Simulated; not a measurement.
# VNi3N, PBE with spin-orbit coupling: a self-consistent calculation at fixed positions

Program: an electronic-structure code (development build), plane waves with its own PAW datasets. The cell is a known structure type with other elements put in, at an estimated volume. It was generated, and needn't be a real material.

## Input

Lengths are in Å, energies in eV and positions fractional. Keys for the starting density, mixing and convergence are left out.

```yaml
crystal:
  lattice:
    - [3.80588752, 0.0, 0.0]
    - [0.0, 3.80588752, 0.0]
    - [0.0, 0.0, 3.80588752]
  atoms:
    - { symbol: V, position: [0.0, 0.0, 0.0], spin: 2, spin_axis: [0.0, 0.0, 1.0] }
    - { symbol: Ni, position: [0.0, 0.5, 0.5], spin: 2, spin_axis: [0.0, 0.0, 1.0] }
    - { symbol: Ni, position: [0.5, 0.0, 0.5], spin: 2, spin_axis: [0.0, 0.0, 1.0] }
    - { symbol: Ni, position: [0.5, 0.5, 0.0], spin: 2, spin_axis: [0.0, 0.0, 1.0] }
    - { symbol: "N", position: [0.5, 0.5, 0.5] }
kpoints:
  mp_grid: { grid: [5, 5, 5], shift: [0.5, 0.5, 0.5] }
magnetization:
  noncollinear: true
  spin_orbit: true
scf:
  occupations: { method: fermi_dirac }
hamiltonian:
  pseudopotentials: { kind: paw_fr }
  xc: pbe
basis:
  ecutwfc: 420
```

## Result

- Free energy: -20816.1207 eV per cell, -4163.2241 eV per atom (its zero depends on the PAW datasets)
- Energy extrapolated to zero smearing: -20816.0300 eV per cell
- Valence electrons: 72
- k-points at the start of the run: 18
- Spin: spinor wavefunctions
- Total spin moment of the cell: about (0.0, 0.0, 2.5) μB

Electrons near each atom are the smooth valence density's integral over a sphere (radii in Å: V 1.40, Ni 1.38, N 1.02). The spheres may overlap, only waves up to 11 Å⁻¹ are summed, and the values aren't ionic charges. The spin moments are the program's own, under a smooth weight round each atom that overlaps its neighbours', so an atom can show some of a neighbour's spin and they needn't add up to the total.

| Atom | Electrons | Spin moment (x, y, z), μB |
|---|---|---|
| V 1 | 12.13 | 0.00, 0.00, 1.82 |
| Ni 2 | 18.29 | 0.00, 0.00, 0.11 |
| Ni 3 | 18.29 | 0.00, 0.00, 0.11 |
| Ni 4 | 18.29 | 0.00, 0.00, 0.11 |
| N 5 | 5.11 | 0.00, 0.00, 0.04 |

Long-wave Fourier components of the smooth valence density, as its integral over the cell times exp(-iG·r), in electrons:

| h k l | d, Å | Re | Im |
|---|---|---|---|
| 0 0 1 | 3.806 | -9.16 | 0.00 |
| 0 1 0 | 3.806 | -9.16 | 0.00 |
| 1 0 0 | 3.806 | -9.16 | 0.00 |
| 0 1 1 | 2.691 | -2.26 | 0.00 |
| 0 1 -1 | 2.691 | -2.26 | 0.00 |
| 1 0 1 | 2.691 | -2.26 | 0.00 |
| 1 0 -1 | 2.691 | -2.26 | 0.00 |
| 1 1 0 | 2.691 | -2.26 | 0.00 |
| 1 -1 0 | 2.691 | -2.26 | 0.00 |
| 1 1 1 | 2.197 | 37.7 | 0.00 |
| 1 1 -1 | 2.197 | 37.7 | 0.00 |
| 1 -1 1 | 2.197 | 37.7 | 0.00 |
| 1 -1 -1 | 2.197 | 37.7 | 0.00 |
| 0 0 2 | 1.903 | 37.3 | 0.00 |

This state isn't known to be the ground state.
